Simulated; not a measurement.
# NiCl2, PBE: a self-consistent calculation at fixed positions

Program: an electronic-structure code (development build), plane waves with its own PAW datasets. The cell matches entry 5910127 of the Crystallography Open Database, at 1.028 times its volume per atom.

## Input

Lengths are in Å, energies in eV and positions fractional. Keys for the starting density, mixing and convergence are left out.

```yaml
crystal:
  lattice:
    - [6.1857316, 0.0, 0.0]
    - [5.15223006, 3.42313139, 0.0]
    - [5.16651879, 1.55986391, 3.0227743]
  atoms:
    - { symbol: Ni, position: [0.0, 0.0, 0.0] }
    - { symbol: Cl, position: [0.25, 0.25, 0.25] }
    - { symbol: Cl, position: [0.75, 0.75, 0.75] }
kpoints:
  mp_grid: { grid: [6, 6, 6], shift: [0.0, 0.0, 0.5] }
magnetization:
  spin_polarized: false
scf:
  occupations: { method: fermi_dirac }
  lower_state_search: "off"
hamiltonian:
  pseudopotentials: { kind: paw }
  xc: pbe
basis:
  ecutwfc: 420
```

## Result

- Free energy: -7999.6918 eV per cell, -2666.5639 eV per atom (its zero depends on the PAW datasets)
- Energy extrapolated to zero smearing: -7999.5768 eV per cell
- Valence electrons: 32
- k-points at the start of the run: 63
- Spin: not polarised

Electrons near each atom are the smooth valence density's integral over a sphere (radii in Å: Ni 1.38, Cl 1.28). The spheres may overlap, only waves up to 11 Å⁻¹ are summed, and the values aren't ionic charges.

| Atom | Electrons |
|---|---|
| Ni 1 | 17.11 |
| Cl 2 | 6.13 |
| Cl 3 | 6.13 |

Long-wave Fourier components of the smooth valence density, as the integral over the cell of the density times exp(-iG·r), in electrons:

| h k l | d, Å | Re | Im |
|---|---|---|---|
| 1 1 1 | 5.834 | 16.4 | 0.00 |
| 0 1 0 | 3.042 | 13.6 | 0.00 |
| 1 0 0 | 3.042 | 13.6 | 0.00 |
| 0 0 1 | 3.023 | 13.5 | 0.00 |
| 2 2 2 | 2.917 | 6.70 | 0.00 |
| 1 0 1 | 2.914 | 6.68 | 0.00 |
| 0 1 1 | 2.914 | 6.68 | 0.00 |
| 1 1 0 | 2.894 | 6.71 | 0.00 |
| 1 2 1 | 2.523 | 17.5 | 0.00 |
| 2 1 1 | 2.523 | 17.5 | 0.00 |
| 1 1 2 | 2.514 | 17.4 | 0.00 |
| 2 1 2 | 2.317 | 11.6 | 0.00 |
| 1 2 2 | 2.317 | 11.6 | 0.00 |
| 2 2 1 | 2.305 | 11.6 | 0.00 |

This state isn't known to be the ground state. Spin polarisation was switched off, and a magnetic state may lie much lower.
